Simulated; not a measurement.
# YO6Ba2Nb, a composed functional: a self-consistent calculation at fixed positions

Program: an electronic-structure code (development build), plane waves with its own PAW datasets. The cell is strained, with displaced atoms. It was generated, and needn't be a real material.

## Input

Lengths are in Å, energies in eV and positions fractional. Keys for the starting density, mixing and convergence are left out.

```yaml
crystal:
  lattice:
    - [0.004431, 4.218606, 4.21191]
    - [4.203887, 0.008033, 4.208308]
    - [4.206449, 4.217565, 0.005472]
  atoms:
    - { symbol: "Y", position: [0.992729, 0.002764, 0.990727] }
    - { symbol: O, position: [0.740229, 0.263306, 0.274075] }
    - { symbol: O, position: [0.251068, 0.738283, 0.267607] }
    - { symbol: O, position: [0.255472, 0.720964, 0.761276] }
    - { symbol: O, position: [0.751868, 0.257141, 0.725403] }
    - { symbol: O, position: [0.269485, 0.275077, 0.736023] }
    - { symbol: O, position: [0.745054, 0.732262, 0.268152] }
    - { symbol: Ba, position: [0.264044, 0.227103, 0.243449] }
    - { symbol: Ba, position: [0.73933, 0.763295, 0.752871] }
    - { symbol: Nb, position: [0.487804, 0.491296, 0.498234] }
kpoints:
  mp_grid: { grid: [4, 4, 4], shift: [0.0, 0.0, 0.0] }
magnetization:
  spin_polarized: false
scf:
  occupations: { method: fermi_dirac, width: 0.0152 }
  lower_state_search: "off"
hamiltonian:
  pseudopotentials: { kind: paw }
  xc: { exchange: { pbe: 0.67, b88: 0.33 }, correlation: vwn5 }
basis:
  ecutwfc: 420
```

## Result

- Free energy: -24015.7808 eV per cell, -2401.5781 eV per atom (its zero depends on the PAW datasets)
- Energy extrapolated to zero smearing: -24015.7808 eV per cell
- Valence electrons: 80
- k-points at the start of the run: 36
- Spin: not polarised

Electrons near each atom are the smooth valence density's integral over a sphere (radii in Å: Y 1.40, O 0.95, Ba 1.40, Nb 1.40). The spheres may overlap, only waves up to 11 Å⁻¹ are summed, and the values aren't ionic charges.

| Atom | Electrons |
|---|---|
| Y 1 | 9.25 |
| O 2 | 5.80 |
| O 3 | 5.77 |
| O 4 | 5.76 |
| O 5 | 5.77 |
| O 6 | 5.84 |
| O 7 | 5.74 |
| Ba 8 | 7.39 |
| Ba 9 | 7.39 |
| Nb 10 | 12.20 |

Long-wave Fourier components of the smooth valence density, as the integral over the cell of the density times exp(-iG·r), in electrons:

| h k l | d, Å | Re | Im |
|---|---|---|---|
| 1 1 1 | 4.866 | -5.86 | -0.41 |
| 1 0 0 | 4.859 | -4.01 | -0.27 |
| 0 0 1 | 4.858 | -4.38 | 0.37 |
| 0 1 0 | 4.854 | -3.89 | -0.57 |
| 1 0 1 | 4.214 | 15.6 | -0.31 |
| 1 1 0 | 4.207 | 15.8 | 2.60 |
| 0 1 1 | 4.203 | 15.9 | 1.08 |
| 2 1 1 | 2.981 | 9.55 | 2.97 |
| 1 1 2 | 2.978 | 9.73 | 2.21 |
| 0 1 -1 | 2.974 | 9.70 | 1.63 |
| 1 2 1 | 2.974 | 9.85 | 3.39 |
| 1 -1 0 | 2.973 | 9.49 | 0.55 |
| 1 0 -1 | 2.973 | 9.61 | -0.91 |
| 2 1 2 | 2.543 | -1.01 | -0.19 |

This state isn't known to be the ground state.
